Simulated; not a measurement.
# CsO2Mn3, B3LYP5: a self-consistent calculation at fixed positions

Program: an electronic-structure code (development build), plane waves with its own PAW datasets. The cell is a known structure type with other elements put in, at an estimated volume. It was generated, and needn't be a real material.

## Input

Lengths are in Å, energies in eV and positions fractional. Keys for the starting density, mixing and convergence are left out.

```yaml
crystal:
  lattice:
    - [2.6690641, 4.62295156, 0.0]
    - [-2.6690641, 4.62295156, 0.0]
    - [0.0, 0.0, 5.53335133]
  atoms:
    - { symbol: Cs, position: [0.0, 0.0, 0.5] }
    - { symbol: O, position: [0.3333, 0.3334, 0.19] }
    - { symbol: O, position: [0.6667, 0.6666, 0.81] }
    - { symbol: Mn, position: [0.5, 0.0, 0.0], spin: 4.5 }
    - { symbol: Mn, position: [0.5, 0.5, 0.0], spin: 4.5 }
    - { symbol: Mn, position: [0.0, 0.5, 0.0], spin: 4.5 }
kpoints:
  mp_grid: { grid: [2, 2, 2], shift: [0, 0, 0] }
magnetization:
  spin_polarized: true
scf:
  occupations: { method: fermi_dirac }
hamiltonian:
  pseudopotentials: { kind: paw }
  xc: b3lyp5
basis:
  ecutwfc: 420
```

## Result

The hybrid ran on the mesh above. Its free energy and density were then corrected to a 4×4×3 mesh, by adding the change that a BLYP run showed between the two meshes.

- Free energy: -18524.4001 eV per cell, -3087.4000 eV per atom (its zero depends on the PAW datasets)
- Valence electrons: 66
- Spin: collinear
- Total spin moment of the cell: about 4.1 μB

Electrons near each atom are the smooth valence density's integral over a sphere (radii in Å: Cs 1.40, O 0.95, Mn 1.40). The spheres may overlap, only waves up to 11 Å⁻¹ are summed, and the values aren't ionic charges. The spin moments are the program's own, from other spheres that don't overlap.

| Atom | Electrons | Spin moment, μB |
|---|---|---|
| Cs 1 | 6.69 | -0.01 |
| O 2 | 5.82 | 0.02 |
| O 3 | 5.82 | 0.02 |
| Mn 4 | 14.85 | 3.21 |
| Mn 5 | 14.85 | 3.20 |
| Mn 6 | 14.82 | -3.22 |

Long-wave Fourier components of the smooth valence density, as its integral over the cell times exp(-iG·r), in electrons:

| h k l | d, Å | Re | Im |
|---|---|---|---|
| 0 0 1 | 5.533 | 37.4 | 0.00 |
| 0 1 0 | 4.623 | -12.5 | 0.00 |
| 1 1 0 | 4.623 | -12.5 | 0.00 |
| 1 0 0 | 4.623 | -12.5 | 0.00 |
| 0 1 1 | 3.548 | -24.9 | 0.00 |
| 0 1 -1 | 3.548 | -9.10 | 0.00 |
| 1 1 1 | 3.548 | -9.09 | 0.00 |
| 1 1 -1 | 3.548 | -24.9 | 0.00 |
| 1 0 1 | 3.548 | -25.0 | 0.00 |
| 1 0 -1 | 3.548 | -9.16 | 0.00 |
| 0 0 2 | 2.767 | 25.9 | 0.00 |
| 1 2 0 | 2.669 | 1.14 | 0.00 |
| 1 -1 0 | 2.669 | 1.02 | 0.00 |
| 2 1 0 | 2.669 | 1.02 | 0.00 |

This state isn't known to be the ground state.
